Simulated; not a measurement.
# ZrRu, r2SCAN: a self-consistent calculation at fixed positions

Program: an electronic-structure code (development build), plane waves with its own PAW datasets. The cell is a crystal's, with a point defect. It was generated, and needn't be a real material.

## Input

Lengths are in Å, energies in eV and positions fractional. Keys for the starting density, mixing and convergence are left out.

```yaml
crystal:
  lattice:
    - [3.282538, -0.026744, 0.024258]
    - [-0.026744, 3.27824, -0.004379]
    - [0.024258, -0.004379, 3.286027]
  atoms:
    - { symbol: Zr, position: [0.967491, 0.972954, 0.04161] }
    - { symbol: Ru, position: [0.61332, 0.430535, 0.544008] }
kpoints:
  mp_grid: { grid: [6, 6, 6], shift: [0.5, 0.0, 0.0] }
magnetization:
  spin_polarized: false
scf:
  occupations: { method: fermi_dirac, width: 0.0117 }
  lower_state_search: "off"
hamiltonian:
  pseudopotentials: { kind: paw }
  xc: r2scan
basis:
  ecutwfc: 500
```

## Result

- Free energy: -10086.4772 eV per cell, -5043.2386 eV per atom (its zero depends on the PAW datasets)
- Energy extrapolated to zero smearing: -10086.4768 eV per cell
- Valence electrons: 28
- k-points at the start of the run: 108
- Spin: not polarised

Electrons near each atom are the smooth valence density's integral over a sphere (radii in Å: Zr 1.40, Ru 1.40). The spheres may overlap, only waves up to 11 Å⁻¹ are summed, and the values aren't ionic charges.

| Atom | Electrons |
|---|---|
| Zr 1 | 10.30 |
| Ru 2 | 15.37 |

Long-wave Fourier components of the smooth valence density, as the integral over the cell of the density times exp(-iG·r), in electrons:

| h k l | d, Å | Re | Im |
|---|---|---|---|
| 0 0 1 | 3.286 | -3.81 | 1.18 |
| 1 0 0 | 3.282 | -1.48 | 8.25 |
| 0 1 0 | 3.278 | -3.09 | -3.37 |
| 1 0 1 | 2.339 | 8.17 | -6.33 |
| 1 -1 0 | 2.338 | 7.12 | -6.51 |
| 0 1 -1 | 2.324 | 9.18 | 6.44 |
| 0 1 1 | 2.318 | 11.2 | 0.78 |
| 1 0 -1 | 2.305 | 10.1 | -1.19 |
| 1 1 0 | 2.301 | 10.7 | -0.45 |
| 1 -1 1 | 1.916 | 2.06 | 4.55 |
| 1 -1 -1 | 1.894 | -0.61 | 4.76 |
| 1 1 1 | 1.892 | -1.59 | 3.02 |
| 1 1 -1 | 1.877 | -2.85 | 1.64 |
| 0 0 2 | 1.643 | 4.91 | -2.96 |

This state isn't known to be the ground state.
